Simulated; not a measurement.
# Ge3Pb3Li3, HSE06: a self-consistent calculation at fixed positions

Program: an electronic-structure code (development build), plane waves with its own PAW datasets. The cell is a known structure type with other elements put in, at an estimated volume. It was generated, and needn't be a real material.

## Input

Lengths are in Å, energies in eV and positions fractional. Keys for the starting density, mixing and convergence are left out.

```yaml
crystal:
  lattice:
    - [2.353792, 4.076883, 0.0]
    - [-2.353792, 4.076883, 0.0]
    - [0.0, 0.0, 10.306939]
  atoms:
    - { symbol: Ge, position: [0.0, 0.0, 0.0] }
    - { symbol: Pb, position: [0.0, 0.0, 0.29483] }
    - { symbol: Pb, position: [0.0, 0.0, 0.70517] }
    - { symbol: Li, position: [0.3333, 0.3334, 0.5] }
    - { symbol: Pb, position: [0.6667, 0.6666, 0.0] }
    - { symbol: Li, position: [0.3333, 0.3334, 0.16] }
    - { symbol: Li, position: [0.3334, 0.3333, 0.84] }
    - { symbol: Ge, position: [0.6667, 0.6666, 0.36328] }
    - { symbol: Ge, position: [0.6666, 0.6667, 0.63672] }
kpoints:
  mp_grid: { grid: [3, 3, 1], shift: [0, 0, 0] }
magnetization:
  spin_polarized: false
scf:
  occupations: { method: fermi_dirac }
hamiltonian:
  pseudopotentials: { kind: paw }
  xc: hse06
basis:
  ecutwfc: 420
```

## Result

The hybrid ran on the mesh above. Its free energy and density were then corrected to a 5×5×2 mesh, by adding the change that a PBE run showed between the two meshes.

- Free energy: -49231.6719 eV per cell, -5470.1858 eV per atom (its zero depends on the PAW datasets)
- Valence electrons: 93
- k-points at the start of the run: 5
- Spin: not polarised

Electrons near each atom are the smooth valence density's integral over a sphere (radii in Å: Ge 1.40, Pb 1.40, Li 1.40). The spheres may overlap, only waves up to 11 Å⁻¹ are summed, and the values aren't ionic charges.

| Atom | Electrons |
|---|---|
| Ge 1 | 12.89 |
| Pb 2 | 12.08 |
| Pb 3 | 12.07 |
| Li 4 | 2.48 |
| Pb 5 | 12.17 |
| Li 6 | 2.52 |
| Li 7 | 2.52 |
| Ge 8 | 12.78 |
| Ge 9 | 12.78 |

Long-wave Fourier components of the smooth valence density, as its integral over the cell times exp(-iG·r), in electrons:

| h k l | d, Å | Re | Im |
|---|---|---|---|
| 0 0 1 | 10.307 | 1.90 | 0.00 |
| 0 0 2 | 5.154 | 1.27 | 0.00 |
| 0 1 0 | 4.077 | 11.3 | 22.3 |
| 1 0 0 | 4.077 | 11.4 | 22.3 |
| 1 1 0 | 4.077 | 11.4 | -22.3 |
| 0 1 1 | 3.791 | 8.18 | -4.44 |
| 0 1 -1 | 3.791 | 8.19 | -4.45 |
| 1 0 1 | 3.791 | 8.19 | -4.44 |
| 1 0 -1 | 3.791 | 8.19 | -4.43 |
| 1 1 1 | 3.791 | 8.18 | 4.44 |
| 1 1 -1 | 3.791 | 8.18 | 4.44 |
| 0 0 3 | 3.436 | 43.4 | 0.00 |
| 0 1 2 | 3.197 | -6.15 | 4.08 |
| 0 1 -2 | 3.197 | -6.15 | 4.10 |

This state isn't known to be the ground state.
